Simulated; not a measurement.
# Zr2Os2, PBE: a self-consistent calculation at fixed positions

Program: an electronic-structure code (development build), plane waves with its own PAW datasets. The cell is strained, with displaced atoms. It was generated, and needn't be a real material.

## Input

Lengths are in Å, energies in eV and positions fractional. Keys for the starting density, mixing and convergence are left out.

```yaml
crystal:
  lattice:
    - [3.270105, 0.001648, -3.253964]
    - [0.001656, 3.319329, 7.0e-06]
    - [3.313513, 0.001663, 3.297372]
  atoms:
    - { symbol: Zr, position: [0.984225, 0.503239, 0.481371] }
    - { symbol: Zr, position: [0.50668, 0.501139, 0.010532] }
    - { symbol: Os, position: [0.000733, 0.998521, 0.991768], spin: 2, spin_axis: [0.99062, -0.13068, 0.03996] }
    - { symbol: Os, position: [0.505565, 0.004578, 0.494909], spin: 2, spin_axis: [0.26759, -0.79373, -0.54625] }
kpoints:
  mp_grid: { grid: [4, 5, 4], shift: [0.5, 0.5, 0.5] }
magnetization:
  noncollinear: true
  spin_orbit: false
scf:
  occupations: { method: fermi_dirac }
hamiltonian:
  pseudopotentials: { kind: paw }
  xc: pbe
basis:
  ecutwfc: 420
```

## Result

- Free energy: -31138.7018 eV per cell, -7784.6754 eV per atom (its zero depends on the PAW datasets)
- Energy extrapolated to zero smearing: -31138.6695 eV per cell
- Valence electrons: 56
- k-points at the start of the run: 40
- Spin: spinor wavefunctions, with every site's spin moment under 0.01 μB

Electrons near each atom are the smooth valence density's integral over a sphere (radii in Å: Zr 1.40, Os 1.40). The spheres may overlap, only waves up to 11 Å⁻¹ are summed, and the values aren't ionic charges.

| Atom | Electrons |
|---|---|
| Zr 1 | 10.24 |
| Zr 2 | 10.23 |
| Os 3 | 14.84 |
| Os 4 | 14.85 |

Long-wave Fourier components of the smooth valence density, as its integral over the cell times exp(-iG·r), in electrons:

| h k l | d, Å | Re | Im |
|---|---|---|---|
| 0 0 1 | 4.675 | 0.03 | -1.36 |
| 1 0 0 | 4.613 | -0.03 | 1.61 |
| 0 1 0 | 3.319 | 6.81 | -0.01 |
| 1 0 1 | 3.292 | 6.91 | -0.27 |
| 1 0 -1 | 3.276 | 6.67 | -1.28 |
| 0 1 1 | 2.707 | -0.03 | 1.35 |
| 0 1 -1 | 2.705 | -0.03 | -0.86 |
| 1 1 0 | 2.695 | 0.02 | -0.10 |
| 1 -1 0 | 2.693 | 0.03 | -0.86 |
| 1 1 1 | 2.338 | 21.4 | 0.49 |
| 0 0 2 | 2.337 | 21.3 | 1.52 |
| 1 -1 1 | 2.336 | 21.4 | 0.97 |
| 1 1 -1 | 2.332 | 21.4 | -1.03 |
| 1 -1 -1 | 2.331 | 21.4 | -0.55 |

This state isn't known to be the ground state.
